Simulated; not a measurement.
# Te4Th2I4, r2SCAN: a self-consistent calculation at fixed positions

Program: an electronic-structure code (development build), plane waves with its own PAW datasets. The cell matches entry 1526370 of the Crystallography Open Database, at 0.974 times its volume per atom.

## Input

Lengths are in Å, energies in eV and positions fractional. Keys for the starting density, mixing and convergence are left out.

```yaml
crystal:
  lattice:
    - [7.574289, 0.0, 0.0]
    - [3.787144, -7.104488, 0.0]
    - [2.778234, 0.0, -7.136849]
  atoms:
    - { symbol: Te, position: [0.1343, 0.0, 0.6549] }
    - { symbol: Te, position: [0.8657, 0.0, 0.3451] }
    - { symbol: Th, position: [0.1415, 0.717, 0.0] }
    - { symbol: Th, position: [0.8585, 0.283, 0.0] }
    - { symbol: Te, position: [0.6537, 0.0, 0.125] }
    - { symbol: Te, position: [0.3463, 0.0, 0.875] }
    - { symbol: I, position: [0.4366, 0.5846, 0.2549] }
    - { symbol: I, position: [0.9788, 0.5846, 0.7451] }
    - { symbol: I, position: [0.5634, 0.4154, 0.7451] }
    - { symbol: I, position: [0.0212, 0.4154, 0.2549] }
kpoints:
  mp_grid: { grid: [3, 3, 3], shift: [0.0, 0.0, 0.5] }
magnetization:
  spin_polarized: false
scf:
  occupations: { method: fermi_dirac }
  lower_state_search: "off"
hamiltonian:
  pseudopotentials: { kind: paw }
  xc: r2scan
basis:
  ecutwfc: 500
```

## Result

- Free energy: -84592.2486 eV per cell, -8459.2249 eV per atom (its zero depends on the PAW datasets)
- Energy extrapolated to zero smearing: -84592.2478 eV per cell
- Valence electrons: 156
- k-points at the start of the run: 10
- Spin: not polarised

Electrons near each atom are the smooth valence density's integral over a sphere (radii in Å: Te 1.40, Th 1.40, I 1.40). The spheres may overlap, only waves up to 11 Å⁻¹ are summed, and the values aren't ionic charges.

| Atom | Electrons |
|---|---|
| Te 1 | 14.16 |
| Te 2 | 14.16 |
| Th 3 | 8.48 |
| Th 4 | 8.48 |
| Te 5 | 14.16 |
| Te 6 | 14.16 |
| I 7 | 15.17 |
| I 8 | 15.17 |
| I 9 | 15.17 |
| I 10 | 15.17 |

Long-wave Fourier components of the smooth valence density, as its integral over the cell times exp(-iG·r), in electrons:

| h k l | d, Å | Re | Im |
|---|---|---|---|
| 0 0 1 | 7.137 | 21.1 | 0.00 |
| 0 1 0 | 7.104 | 0.66 | 0.00 |
| 1 0 0 | 6.321 | 15.9 | 0.00 |
| 1 1 0 | 6.321 | 15.9 | 0.00 |
| 1 0 1 | 5.749 | 6.96 | 0.00 |
| 1 1 1 | 5.749 | 6.96 | 0.00 |
| 0 1 1 | 5.035 | 2.20 | 0.00 |
| 0 1 -1 | 5.035 | 2.20 | 0.00 |
| 1 0 -1 | 4.115 | -25.3 | 0.00 |
| 1 1 -1 | 4.115 | -25.3 | 0.00 |
| 1 2 0 | 3.933 | -12.6 | 0.00 |
| 1 -1 0 | 3.933 | -12.6 | 0.00 |
| 1 2 1 | 3.783 | 34.0 | 0.00 |
| 1 -1 1 | 3.783 | 34.0 | 0.00 |

This state isn't known to be the ground state.
